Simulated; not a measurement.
# Ca4B4, PBE with spin-orbit coupling: a self-consistent calculation at fixed positions

Program: an electronic-structure code (development build), plane waves with its own PAW datasets. The cell is a known structure type with other elements put in, at an estimated volume, with no exact symmetry. It was generated, and needn't be a real material.

## Input

Lengths are in Å, energies in eV and positions fractional. Keys for the starting density, mixing and convergence are left out.

```yaml
crystal:
  lattice:
    - [3.95173182, -0.03812446, -0.02854807]
    - [2.03274115, -5.96025935, -0.03990561]
    - [0.04259026, -0.02563157, -5.93461484]
  atoms:
    - { symbol: Ca, position: [0.44924, 0.104606, 0.7562] }
    - { symbol: Ca, position: [0.55457, 0.887981, 0.254495] }
    - { symbol: B, position: [0.09818, 0.812697, 0.937281] }
    - { symbol: B, position: [0.904826, 0.19609, 0.444625] }
    - { symbol: B, position: [0.902567, 0.190362, 0.05797] }
    - { symbol: B, position: [0.09311, 0.801926, 0.558212] }
    - { symbol: Ca, position: [0.729237, 0.548475, 0.747009] }
    - { symbol: Ca, position: [0.28861, 0.453518, 0.244733] }
kpoints:
  mp_grid: { grid: [5, 3, 3], shift: [0.5, 0.0, 0.5] }
magnetization:
  noncollinear: true
  spin_orbit: true
scf:
  occupations: { method: fermi_dirac }
hamiltonian:
  pseudopotentials: { kind: paw_fr }
  xc: pbe
basis:
  ecutwfc: 420
```

## Result

- Free energy: -7886.9220 eV per cell, -985.8652 eV per atom (its zero depends on the PAW datasets)
- Energy extrapolated to zero smearing: -7886.7938 eV per cell
- Valence electrons: 52
- k-points at the start of the run: 23
- Spin: spinor wavefunctions, with every site's spin moment under 0.01 μB

Electrons near each atom are the smooth valence density's integral over a sphere (radii in Å: Ca 1.40, B 1.15). The spheres may overlap, only waves up to 11 Å⁻¹ are summed, and the values aren't ionic charges.

| Atom | Electrons |
|---|---|
| Ca 1 | 8.61 |
| Ca 2 | 8.60 |
| B 3 | 2.42 |
| B 4 | 2.39 |
| B 5 | 2.41 |
| B 6 | 2.42 |
| Ca 7 | 8.59 |
| Ca 8 | 8.58 |

Long-wave Fourier components of the smooth valence density, as its integral over the cell times exp(-iG·r), in electrons:

| h k l | d, Å | Re | Im |
|---|---|---|---|
| 0 1 0 | 5.940 | 0.62 | 0.40 |
| 0 0 1 | 5.934 | 0.16 | 0.12 |
| 0 1 1 | 4.216 | 2.12 | -0.18 |
| 0 1 -1 | 4.181 | -1.80 | -0.71 |
| 1 1 0 | 3.771 | -7.82 | -0.03 |
| 1 0 0 | 3.728 | -8.84 | 0.31 |
| 1 1 1 | 3.206 | 6.70 | -0.36 |
| 1 0 1 | 3.172 | -6.84 | 0.23 |
| 1 1 -1 | 3.159 | -6.52 | 1.08 |
| 1 0 -1 | 3.141 | 6.48 | -1.09 |
| 0 2 0 | 2.970 | 7.25 | 0.02 |
| 0 0 2 | 2.967 | -18.1 | 0.19 |
| 1 2 0 | 2.824 | -2.71 | -0.48 |
| 1 -1 0 | 2.771 | -2.07 | -0.08 |

This state isn't known to be the ground state.
